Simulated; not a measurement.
# Sn2Zr6, a composed functional: a self-consistent calculation at fixed positions

Program: an electronic-structure code (development build), plane waves with its own PAW datasets. The cell is a known structure type with other elements put in, at an estimated volume, with no exact symmetry. It was generated, and needn't be a real material.

## Input

Lengths are in Å, energies in eV and positions fractional. Keys for the starting density, mixing and convergence are left out.

```yaml
crystal:
  lattice:
    - [5.60506896, 0.00146464, 0.0027467]
    - [0.00146464, 5.60157398, -0.00060361]
    - [0.0027467, -0.00060361, 5.60752133]
  atoms:
    - { symbol: Sn, position: [0.976629, 0.963722, 0.026305] }
    - { symbol: Sn, position: [0.51043, 0.477342, 0.529286] }
    - { symbol: Zr, position: [0.269315, 0.022774, 0.503394] }
    - { symbol: Zr, position: [0.48801, 0.765273, 0.004613] }
    - { symbol: Zr, position: [0.74396, 0.02107, 0.433295] }
    - { symbol: Zr, position: [0.51211, 0.261801, 0.992744] }
    - { symbol: Zr, position: [0.008491, 0.487431, 0.739324] }
    - { symbol: Zr, position: [0.983326, 0.529375, 0.236925] }
kpoints:
  mp_grid: { grid: [3, 3, 3], shift: [0.5, 0.5, 0.5] }
magnetization:
  spin_polarized: false
scf:
  occupations: { method: fermi_dirac }
  lower_state_search: "off"
hamiltonian:
  pseudopotentials: { kind: paw }
  xc: { exchange: r2scan, correlation: pbe }
basis:
  ecutwfc: 500
```

## Result

- Free energy: -37244.9049 eV per cell, -4655.6131 eV per atom (its zero depends on the PAW datasets)
- Energy extrapolated to zero smearing: -37244.7457 eV per cell
- Valence electrons: 100
- k-points at the start of the run: 14
- Spin: not polarised

Electrons near each atom are the smooth valence density's integral over a sphere (radii in Å: Sn 1.40, Zr 1.40). The spheres may overlap, only waves up to 11 Å⁻¹ are summed, and the values aren't ionic charges.

| Atom | Electrons |
|---|---|
| Sn 1 | 12.56 |
| Sn 2 | 12.51 |
| Zr 3 | 10.10 |
| Zr 4 | 10.12 |
| Zr 5 | 10.24 |
| Zr 6 | 10.14 |
| Zr 7 | 10.08 |
| Zr 8 | 10.16 |

Long-wave Fourier components of the smooth valence density, as its integral over the cell times exp(-iG·r), in electrons:

| h k l | d, Å | Re | Im |
|---|---|---|---|
| 0 0 1 | 5.607 | 1.02 | -3.36 |
| 1 0 0 | 5.605 | -1.64 | 3.09 |
| 0 1 0 | 5.602 | 0.05 | -0.67 |
| 1 0 1 | 3.966 | 10.1 | -1.98 |
| 0 1 -1 | 3.963 | 1.77 | 12.5 |
| 1 1 0 | 3.963 | 3.44 | 5.11 |
| 0 1 1 | 3.963 | 7.56 | -0.73 |
| 1 0 -1 | 3.962 | 0.68 | 5.03 |
| 1 -1 0 | 3.961 | 2.10 | -4.34 |
| 1 1 1 | 3.237 | 4.66 | 2.86 |
| 1 -1 1 | 3.237 | 0.57 | 1.83 |
| 1 1 -1 | 3.236 | -2.05 | 2.83 |
| 1 -1 -1 | 3.234 | -0.92 | 0.97 |
| 0 0 2 | 2.804 | 23.8 | -2.83 |

This state isn't known to be the ground state.
